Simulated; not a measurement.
# I4P2N2, r2SCAN: a self-consistent calculation at fixed positions

Program: an electronic-structure code (development build), plane waves with its own PAW datasets. The cell is a known structure type with other elements put in, at an estimated volume. It was generated, and needn't be a real material.

## Input

Lengths are in Å, energies in eV and positions fractional. Keys for the starting density, mixing and convergence are left out.

```yaml
crystal:
  lattice:
    - [5.926673, 3.669217, 0.0]
    - [5.926673, -3.669217, 0.0]
    - [0.0, 0.0, -6.629144]
  atoms:
    - { symbol: I, position: [0.424, 0.826, 0.932] }
    - { symbol: I, position: [0.576, 0.174, 0.432] }
    - { symbol: I, position: [0.174, 0.576, 0.932] }
    - { symbol: I, position: [0.826, 0.424, 0.432] }
    - { symbol: P, position: [0.129, 0.871, 0.0] }
    - { symbol: P, position: [0.871, 0.129, 0.5] }
    - { symbol: "N", position: [0.915, 0.085, 0.797] }
    - { symbol: "N", position: [0.085, 0.915, 0.297] }
kpoints:
  mp_grid: { grid: [3, 3, 3], shift: [0.5, 0.5, 0.0] }
magnetization:
  spin_polarized: false
scf:
  occupations: { method: fermi_dirac, width: 0.0908 }
  lower_state_search: "off"
hamiltonian:
  pseudopotentials: { kind: paw }
  xc: r2scan
basis:
  ecutwfc: 500
```

## Result

- Free energy: -32384.5556 eV per cell, -4048.0695 eV per atom (its zero depends on the PAW datasets)
- Energy extrapolated to zero smearing: -32384.5542 eV per cell
- Valence electrons: 88
- k-points at the start of the run: 8
- Spin: not polarised

Electrons near each atom are the smooth valence density's integral over a sphere (radii in Å: I 1.40, P 1.39, N 1.02). The spheres may overlap, only waves up to 11 Å⁻¹ are summed, and the values aren't ionic charges.

| Atom | Electrons |
|---|---|
| I 1 | 15.54 |
| I 2 | 15.54 |
| I 3 | 15.54 |
| I 4 | 15.54 |
| P 5 | 6.00 |
| P 6 | 6.00 |
| N 7 | 4.55 |
| N 8 | 4.55 |

Long-wave Fourier components of the smooth valence density, as its integral over the cell times exp(-iG·r), in electrons:

| h k l | d, Å | Re | Im |
|---|---|---|---|
| 0 1 0 | 6.239 | 0.67 | 0.00 |
| 1 0 0 | 6.239 | 0.67 | 0.00 |
| 1 1 0 | 5.927 | 16.7 | 0.00 |
| 0 1 1 | 4.543 | -10.4 | 35.3 |
| 0 1 -1 | 4.543 | 10.4 | 35.3 |
| 1 0 1 | 4.543 | 10.4 | -35.3 |
| 1 0 -1 | 4.543 | -10.4 | -35.3 |
| 1 -1 0 | 3.669 | -35.2 | 0.00 |
| 1 2 0 | 3.479 | 18.9 | 0.00 |
| 2 1 0 | 3.479 | 18.9 | 0.00 |
| 0 0 2 | 3.315 | 26.6 | 37.3 |
| 1 -1 1 | 3.210 | -16.2 | 20.5 |
| 1 -1 -1 | 3.210 | 16.2 | 20.5 |
| 0 2 0 | 3.120 | 3.14 | 0.00 |

This state isn't known to be the ground state.
